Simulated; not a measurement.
# Ni3Al3Tb3, PBE: a self-consistent calculation at fixed positions

Program: an electronic-structure code (development build), plane waves with its own PAW datasets. The cell matches entry 1522419 of the Crystallography Open Database, at 1.033 times its volume per atom.

## Input

Lengths are in Å, energies in eV and positions fractional. Keys for the starting density, mixing and convergence are left out.

```yaml
crystal:
  lattice:
    - [6.974734, 0.0, 0.0]
    - [-3.487367, 6.040301, 0.0]
    - [0.0, 0.0, 4.018403]
  atoms:
    - { symbol: Ni, position: [0.0, 0.0, 0.5] }
    - { symbol: Al, position: [0.2458, 0.0, 0.0] }
    - { symbol: Al, position: [0.7542, 0.7542, 0.0] }
    - { symbol: Al, position: [0.0, 0.2458, 0.0] }
    - { symbol: Ni, position: [0.3333, 0.6667, 0.0] }
    - { symbol: Ni, position: [0.6667, 0.3333, 0.0] }
    - { symbol: Tb, position: [0.5489, 0.0, 0.5] }
    - { symbol: Tb, position: [0.4511, 0.4511, 0.5] }
    - { symbol: Tb, position: [0.0, 0.5489, 0.5] }
kpoints:
  mp_grid: { grid: [3, 3, 5], shift: [0.0, 0.0, 0.0] }
magnetization:
  spin_polarized: false
scf:
  occupations: { method: fermi_dirac }
  lower_state_search: "off"
hamiltonian:
  pseudopotentials: { kind: paw }
  xc: pbe
basis:
  ecutwfc: 420
```

## Result

- Free energy: -48952.2008 eV per cell, -5439.1334 eV per atom (its zero depends on the PAW datasets)
- Energy extrapolated to zero smearing: -48951.0015 eV per cell
- Valence electrons: 120
- k-points at the start of the run: 12
- Spin: not polarised

Electrons near each atom are the smooth valence density's integral over a sphere (radii in Å: Ni 1.38, Al 1.40, Tb 1.40). The spheres may overlap, only waves up to 11 Å⁻¹ are summed, and the values aren't ionic charges.

| Atom | Electrons |
|---|---|
| Ni 1 | 17.58 |
| Al 2 | 2.13 |
| Al 3 | 2.13 |
| Al 4 | 2.13 |
| Ni 5 | 17.64 |
| Ni 6 | 17.64 |
| Tb 7 | 16.93 |
| Tb 8 | 16.93 |
| Tb 9 | 16.93 |

Long-wave Fourier components of the smooth valence density, as its integral over the cell times exp(-iG·r), in electrons:

| h k l | d, Å | Re | Im |
|---|---|---|---|
| 0 1 0 | 6.040 | -12.7 | 0.00 |
| 1 0 0 | 6.040 | -12.7 | 0.00 |
| 1 -1 0 | 6.040 | -12.7 | 0.00 |
| 0 0 1 | 4.018 | -23.1 | 0.00 |
| 1 1 0 | 3.487 | 28.7 | 13.5 |
| 1 -2 0 | 3.487 | 28.7 | 13.5 |
| 2 -1 0 | 3.487 | 28.7 | -13.5 |
| 0 1 1 | 3.346 | -16.5 | 0.00 |
| 0 1 -1 | 3.346 | -16.5 | 0.00 |
| 1 0 1 | 3.346 | -16.5 | 0.00 |
| 1 0 -1 | 3.346 | -16.5 | 0.00 |
| 1 -1 1 | 3.346 | -16.5 | 0.00 |
| 1 -1 -1 | 3.346 | -16.5 | 0.00 |
| 0 2 0 | 3.020 | 30.3 | 0.00 |

This state isn't known to be the ground state.
